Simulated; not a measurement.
# Ni8Ga12, PBE: a self-consistent calculation at fixed positions

Program: an electronic-structure code (development build), plane waves with its own PAW datasets. The cell is a slab in vacuum. It was generated, and needn't be a real material.

## Input

Lengths are in Å, energies in eV and positions fractional. Keys for the starting density, mixing and convergence are left out.

```yaml
crystal:
  lattice:
    - [4.120204, 0.0, 0.0]
    - [0.091266, -4.830015, 0.0]
    - [0.0, 0.0, 23.588584]
  atoms:
    - { symbol: Ni, position: [0.758889, 0.807566, 0.113579] }
    - { symbol: Ni, position: [0.228683, 0.761982, 0.259563] }
    - { symbol: Ni, position: [0.748419, 0.791428, 0.407639] }
    - { symbol: Ni, position: [0.244235, 0.8209, 0.56342] }
    - { symbol: Ni, position: [0.722417, 0.157554, 0.037749] }
    - { symbol: Ni, position: [0.185487, 0.143899, 0.164202] }
    - { symbol: Ni, position: [0.727413, 0.065832, 0.320704] }
    - { symbol: Ni, position: [0.246527, 0.037, 0.463054] }
    - { symbol: Ga, position: [0.216804, 0.889827, 0.074071] }
    - { symbol: Ga, position: [0.832858, 0.002677, 0.229985] }
    - { symbol: Ga, position: [0.245747, 0.901343, 0.358373] }
    - { symbol: Ga, position: [0.777866, 0.917571, 0.496366] }
    - { symbol: Ga, position: [0.789855, 0.339559, 0.112028] }
    - { symbol: Ga, position: [0.338483, 0.327381, 0.270964] }
    - { symbol: Ga, position: [0.747695, 0.319734, 0.41687] }
    - { symbol: Ga, position: [0.24511, 0.359507, 0.560516] }
    - { symbol: Ga, position: [0.763888, 0.566095, 0.021394] }
    - { symbol: Ga, position: [0.223465, 0.675208, 0.180064] }
    - { symbol: Ga, position: [0.779886, 0.552273, 0.31243] }
    - { symbol: Ga, position: [0.198902, 0.524689, 0.467816] }
kpoints:
  mp_grid: { grid: [5, 4, 1], shift: [0.5, 0.5, 0.0] }
magnetization:
  spin_polarized: false
scf:
  occupations: { method: fermi_dirac }
  lower_state_search: "off"
hamiltonian:
  pseudopotentials: { kind: paw }
  xc: pbe
basis:
  ecutwfc: 420
```

## Result

- Free energy: -92109.8651 eV per cell, -4605.4933 eV per atom (its zero depends on the PAW datasets)
- Energy extrapolated to zero smearing: -92109.7091 eV per cell
- Valence electrons: 300
- k-points at the start of the run: 10
- Spin: not polarised

Electrons near each atom are the smooth valence density's integral over a sphere (radii in Å: Ni 1.38, Ga 1.40). The spheres may overlap, only waves up to 11 Å⁻¹ are summed, and the values aren't ionic charges.

| Atom | Electrons |
|---|---|
| Ni 1 | 18.13 |
| Ni 2 | 18.67 |
| Ni 3 | 18.19 |
| Ni 4 | 17.51 |
| Ni 5 | 18.23 |
| Ni 6 | 17.97 |
| Ni 7 | 18.22 |
| Ni 8 | 18.06 |
| Ga 9 | 12.36 |
| Ga 10 | 12.63 |
| Ga 11 | 12.35 |
| Ga 12 | 12.50 |
| Ga 13 | 12.85 |
| Ga 14 | 12.46 |
| Ga 15 | 12.33 |
| Ga 16 | 12.03 |
| Ga 17 | 12.37 |
| Ga 18 | 12.90 |
| Ga 19 | 12.39 |
| Ga 20 | 12.38 |

Long-wave Fourier components of the smooth valence density, as its integral over the cell times exp(-iG·r), in electrons:

| h k l | d, Å | Re | Im |
|---|---|---|---|
| 0 0 1 | 23.589 | -39.7 | -152 |
| 0 0 2 | 11.794 | 33.8 | -20.2 |
| 0 0 3 | 7.863 | -20.0 | -28.9 |
| 0 0 4 | 5.897 | 13.0 | -33.6 |
| 0 1 0 | 4.830 | 45.7 | 25.4 |
| 0 1 1 | 4.732 | 1.25 | -43.3 |
| 0 1 -1 | 4.732 | -22.1 | 11.3 |
| 0 0 5 | 4.718 | -15.0 | -16.1 |
| 0 1 2 | 4.470 | 2.66 | -1.57 |
| 0 1 -2 | 4.470 | 4.20 | 0.70 |
| 1 0 0 | 4.120 | 19.6 | 1.42 |
| 0 1 3 | 4.115 | -13.9 | -19.0 |
| 0 1 -3 | 4.115 | -7.06 | 6.62 |
| 1 0 1 | 4.058 | 15.9 | 27.5 |

This state isn't known to be the ground state.
